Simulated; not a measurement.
# Na2H2, r2SCAN: a self-consistent calculation at fixed positions

Program: an electronic-structure code (development build), plane waves with its own PAW datasets. The cell is strained, with displaced atoms. It was generated, and needn't be a real material.

## Input

Lengths are in Å, energies in eV and positions fractional. Keys for the starting density, mixing and convergence are left out.

```yaml
crystal:
  lattice:
    - [-2.501537, -0.002562, 2.496563]
    - [2.47449, -0.009238, 2.469516]
    - [-0.006675, 4.933725, -0.0118]
  atoms:
    - { symbol: Na, position: [0.990653, 0.996048, 0.03432] }
    - { symbol: Na, position: [0.477632, 0.466611, 0.533358] }
    - { symbol: H, position: [0.073122, 0.988875, 0.430691] }
    - { symbol: H, position: [0.536213, 0.511766, 0.995604] }
kpoints:
  mp_grid: { grid: [5, 5, 4], shift: [0.0, 0.0, 0.0] }
magnetization:
  spin_polarized: false
scf:
  occupations: { method: methfessel_paxton, width: 0.2088 }
  lower_state_search: "off"
hamiltonian:
  pseudopotentials: { kind: paw }
  xc: r2scan
basis:
  ecutwfc: 500
```

## Result

- Free energy: -3009.9937 eV per cell, -752.4984 eV per atom (its zero depends on the PAW datasets)
- Energy extrapolated to zero smearing: -3009.9937 eV per cell
- Valence electrons: 20
- k-points at the start of the run: 51
- Spin: not polarised

Electrons near each atom are the smooth valence density's integral over a sphere (radii in Å: Na 1.40, H 0.66). The spheres may overlap, only waves up to 11 Å⁻¹ are summed, and the values aren't ionic charges.

| Atom | Electrons |
|---|---|
| Na 1 | 8.29 |
| Na 2 | 8.24 |
| H 3 | 0.64 |
| H 4 | 0.62 |

Long-wave Fourier components of the smooth valence density, as its integral over the cell times exp(-iG·r), in electrons:

| h k l | d, Å | Re | Im |
|---|---|---|---|
| 0 0 1 | 4.934 | 0.08 | -0.48 |
| 1 0 0 | 3.534 | -0.01 | -0.79 |
| 0 1 0 | 3.496 | 0.16 | -1.16 |
| 1 0 -1 | 2.875 | 11.2 | 4.88 |
| 1 0 1 | 2.871 | 11.4 | -1.29 |
| 0 1 -1 | 2.860 | 10.8 | 4.60 |
| 0 1 1 | 2.845 | 11.4 | -1.60 |
| 1 -1 0 | 2.488 | 13.5 | -0.67 |
| 1 1 0 | 2.483 | 13.1 | 2.15 |
| 0 0 2 | 2.467 | 12.2 | -4.46 |
| 1 -1 1 | 2.224 | 0.12 | 0.54 |
| 1 1 -1 | 2.222 | 0.76 | -1.14 |
| 1 -1 -1 | 2.219 | 0.09 | 0.95 |
| 1 1 1 | 2.214 | -0.03 | -1.71 |

This state isn't known to be the ground state.
